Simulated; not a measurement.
# Co2Fe4O8, LDA: a self-consistent calculation at fixed positions

Program: an electronic-structure code (development build), plane waves with its own PAW datasets. The cell is a known structure type with other elements put in, at an estimated volume. It was generated, and needn't be a real material.

## Input

Lengths are in Å, energies in eV and positions fractional. Keys for the starting density, mixing and convergence are left out.

```yaml
crystal:
  lattice:
    - [0.0, 4.04031551, 4.04031551]
    - [4.04031551, 0.0, 4.04031551]
    - [4.04031551, 4.04031551, 0.0]
  atoms:
    - { symbol: Co, position: [0.0, 0.0, 0.0] }
    - { symbol: Co, position: [0.25, 0.25, 0.25] }
    - { symbol: Fe, position: [0.625, 0.625, 0.625] }
    - { symbol: Fe, position: [0.125, 0.625, 0.625] }
    - { symbol: Fe, position: [0.625, 0.625, 0.125] }
    - { symbol: Fe, position: [0.625, 0.125, 0.625] }
    - { symbol: O, position: [0.389, 0.389, 0.389] }
    - { symbol: O, position: [0.417, 0.861, 0.861] }
    - { symbol: O, position: [0.389, 0.389, 0.833] }
    - { symbol: O, position: [0.861, 0.417, 0.861] }
    - { symbol: O, position: [0.833, 0.389, 0.389] }
    - { symbol: O, position: [0.861, 0.861, 0.861] }
    - { symbol: O, position: [0.389, 0.833, 0.389] }
    - { symbol: O, position: [0.861, 0.861, 0.417] }
kpoints:
  mp_grid: { grid: [4, 4, 4], shift: [0.0, 0.0, 0.0] }
magnetization:
  spin_polarized: false
scf:
  occupations: { method: gaussian, width: 0.0103 }
  lower_state_search: "off"
hamiltonian:
  pseudopotentials: { kind: paw }
  xc: lda
basis:
  ecutwfc: 420
```

## Result

- Free energy: -32242.0900 eV per cell, -2303.0064 eV per atom (its zero depends on the PAW datasets)
- Energy extrapolated to zero smearing: -32242.0884 eV per cell
- Valence electrons: 146
- k-points at the start of the run: 8
- Spin: not polarised

Electrons near each atom are the smooth valence density's integral over a sphere (radii in Å: Co 1.39, Fe 1.40, O 0.95). The spheres may overlap, only waves up to 11 Å⁻¹ are summed, and the values aren't ionic charges.

| Atom | Electrons |
|---|---|
| Co 1 | 16.97 |
| Co 2 | 16.97 |
| Fe 3 | 17.04 |
| Fe 4 | 17.04 |
| Fe 5 | 17.04 |
| Fe 6 | 17.04 |
| O 7 | 5.70 |
| O 8 | 5.70 |
| O 9 | 5.70 |
| O 10 | 5.70 |
| O 11 | 5.70 |
| O 12 | 5.70 |
| O 13 | 5.70 |
| O 14 | 5.70 |

Long-wave Fourier components of the smooth valence density, as its integral over the cell times exp(-iG·r), in electrons:

| h k l | d, Å | Re | Im |
|---|---|---|---|
| 0 0 1 | 4.665 | -8.47 | 8.47 |
| 0 1 0 | 4.665 | -8.47 | 8.47 |
| 1 0 0 | 4.665 | -8.47 | 8.47 |
| 1 1 1 | 4.665 | -8.47 | -8.47 |
| 1 2 1 | 2.857 | 25.4 | 0.00 |
| 2 1 1 | 2.857 | 25.4 | 0.00 |
| 0 1 -1 | 2.857 | 25.4 | 0.00 |
| 1 0 -1 | 2.857 | 25.4 | 0.00 |
| 1 1 2 | 2.857 | 25.4 | 0.00 |
| 1 -1 0 | 2.857 | 25.4 | 0.00 |
| 0 1 2 | 2.436 | 24.2 | 24.2 |
| 0 2 1 | 2.436 | 24.2 | 24.2 |
| 1 0 2 | 2.436 | 24.2 | 24.2 |
| 1 1 -1 | 2.436 | 24.2 | -24.2 |

This state isn't known to be the ground state.
